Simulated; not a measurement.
# Os2B2Nd, PBE: a self-consistent calculation at fixed positions

Program: an electronic-structure code (development build), plane waves with its own PAW datasets. The cell is a known structure type with other elements put in, then strained and with its atoms displaced. It was generated, and needn't be a real material.

## Input

Lengths are in Å, energies in eV and positions fractional. Keys for the starting density, mixing and convergence are left out.

```yaml
crystal:
  lattice:
    - [-0.013073, 3.726712, -0.010973]
    - [3.742783, -0.013073, 0.007982]
    - [1.854007, 1.871732, -5.077592]
  atoms:
    - { symbol: Os, position: [0.73378, 0.259534, 0.495969] }
    - { symbol: Os, position: [0.253598, 0.749656, 0.492416] }
    - { symbol: B, position: [0.370846, 0.365332, 0.255477] }
    - { symbol: B, position: [0.6223, 0.61015, 0.754971] }
    - { symbol: Nd, position: [0.996104, 0.00654, 0.003347] }
kpoints:
  mp_grid: { grid: [5, 5, 4], shift: [0.0, 0.0, 0.0] }
magnetization:
  spin_polarized: false
scf:
  occupations: { method: fermi_dirac }
  lower_state_search: "off"
hamiltonian:
  pseudopotentials: { kind: paw }
  xc: pbe
basis:
  ecutwfc: 420
```

## Result

- Free energy: -30411.6719 eV per cell, -6082.3344 eV per atom (its zero depends on the PAW datasets)
- Energy extrapolated to zero smearing: -30411.4109 eV per cell
- Valence electrons: 52
- k-points at the start of the run: 51
- Spin: not polarised

Electrons near each atom are the smooth valence density's integral over a sphere (radii in Å: Os 1.40, B 1.15, Nd 1.40). The spheres may overlap, only waves up to 11 Å⁻¹ are summed, and the values aren't ionic charges.

| Atom | Electrons |
|---|---|
| Os 1 | 15.23 |
| Os 2 | 15.22 |
| B 3 | 2.98 |
| B 4 | 2.84 |
| Nd 5 | 11.61 |

Long-wave Fourier components of the smooth valence density, as its integral over the cell times exp(-iG·r), in electrons:

| h k l | d, Å | Re | Im |
|---|---|---|---|
| 0 0 1 | 5.076 | -15.5 | -1.18 |
| 0 1 0 | 3.517 | 4.74 | -0.51 |
| 0 1 1 | 3.507 | 6.34 | -0.59 |
| 1 0 1 | 3.505 | 6.48 | 0.14 |
| 1 0 0 | 3.492 | 4.10 | 0.09 |
| 1 -1 0 | 2.650 | -7.98 | -0.86 |
| 1 1 1 | 2.632 | -8.01 | -0.80 |
| 0 0 2 | 2.538 | 17.7 | 1.02 |
| 0 1 -1 | 2.515 | 6.66 | 0.03 |
| 1 0 2 | 2.513 | 5.77 | -0.21 |
| 0 1 2 | 2.505 | 5.56 | -0.43 |
| 1 0 -1 | 2.498 | 7.39 | 0.30 |
| 1 -1 1 | 2.356 | 17.7 | 1.60 |
| 1 -1 -1 | 2.342 | 17.5 | 0.82 |

This state isn't known to be the ground state.
